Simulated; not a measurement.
# K4CdAu2, r2SCAN: a self-consistent calculation at fixed positions

Program: an electronic-structure code (development build), plane waves with its own PAW datasets. The cell is a known structure type with other elements put in, at an estimated volume. It was generated, and needn't be a real material.

## Input

Lengths are in Å, energies in eV and positions fractional. Keys for the starting density, mixing and convergence are left out.

```yaml
crystal:
  lattice:
    - [5.706783, 0.0, 0.0]
    - [-2.853392, 4.94222, 0.0]
    - [-2.853392, 1.647407, 9.09751]
  atoms:
    - { symbol: K, position: [0.20859, 0.79141, 0.62577] }
    - { symbol: K, position: [0.79141, 0.20859, 0.37423] }
    - { symbol: K, position: [0.39171, 0.60829, 0.17513] }
    - { symbol: K, position: [0.60829, 0.39171, 0.82487] }
    - { symbol: Cd, position: [0.0, 0.0, 0.0] }
    - { symbol: Au, position: [0.0892, 0.9108, 0.2676] }
    - { symbol: Au, position: [0.9108, 0.0892, 0.7324] }
kpoints:
  mp_grid: { grid: [4, 4, 2], shift: [0.0, 0.0, 0.0] }
magnetization:
  spin_polarized: false
scf:
  occupations: { method: fermi_dirac }
  lower_state_search: "off"
hamiltonian:
  pseudopotentials: { kind: paw }
  xc: r2scan
basis:
  ecutwfc: 500
```

## Result

- Free energy: -40765.9081 eV per cell, -5823.7012 eV per atom (its zero depends on the PAW datasets)
- Energy extrapolated to zero smearing: -40765.8719 eV per cell
- Valence electrons: 94
- k-points at the start of the run: 14
- Spin: not polarised

Electrons near each atom are the smooth valence density's integral over a sphere (radii in Å: K 1.40, Cd 1.40, Au 1.40). The spheres may overlap, only waves up to 11 Å⁻¹ are summed, and the values aren't ionic charges.

| Atom | Electrons |
|---|---|
| K 1 | 7.85 |
| K 2 | 7.85 |
| K 3 | 7.84 |
| K 4 | 7.84 |
| Cd 5 | 19.00 |
| Au 6 | 17.93 |
| Au 7 | 17.93 |

Long-wave Fourier components of the smooth valence density, as its integral over the cell times exp(-iG·r), in electrons:

| h k l | d, Å | Re | Im |
|---|---|---|---|
| 0 0 1 | 9.098 | 10.9 | 0.00 |
| 0 1 0 | 4.863 | 36.6 | 0.00 |
| 1 0 0 | 4.863 | 36.6 | 0.00 |
| 1 -1 -1 | 4.863 | 36.6 | 0.00 |
| 0 1 1 | 4.647 | 21.3 | 0.00 |
| 1 0 -1 | 4.647 | 21.3 | 0.00 |
| 1 -1 0 | 4.647 | 21.3 | 0.00 |
| 0 0 2 | 4.549 | -21.2 | 0.00 |
| 1 0 1 | 4.003 | -7.36 | 0.00 |
| 0 1 -1 | 4.003 | -7.36 | 0.00 |
| 1 -1 -2 | 4.003 | -7.34 | 0.00 |
| 0 1 2 | 3.664 | 11.9 | 0.00 |
| 1 0 -2 | 3.664 | 11.9 | 0.00 |
| 1 -1 1 | 3.664 | 11.9 | 0.00 |

This state isn't known to be the ground state.
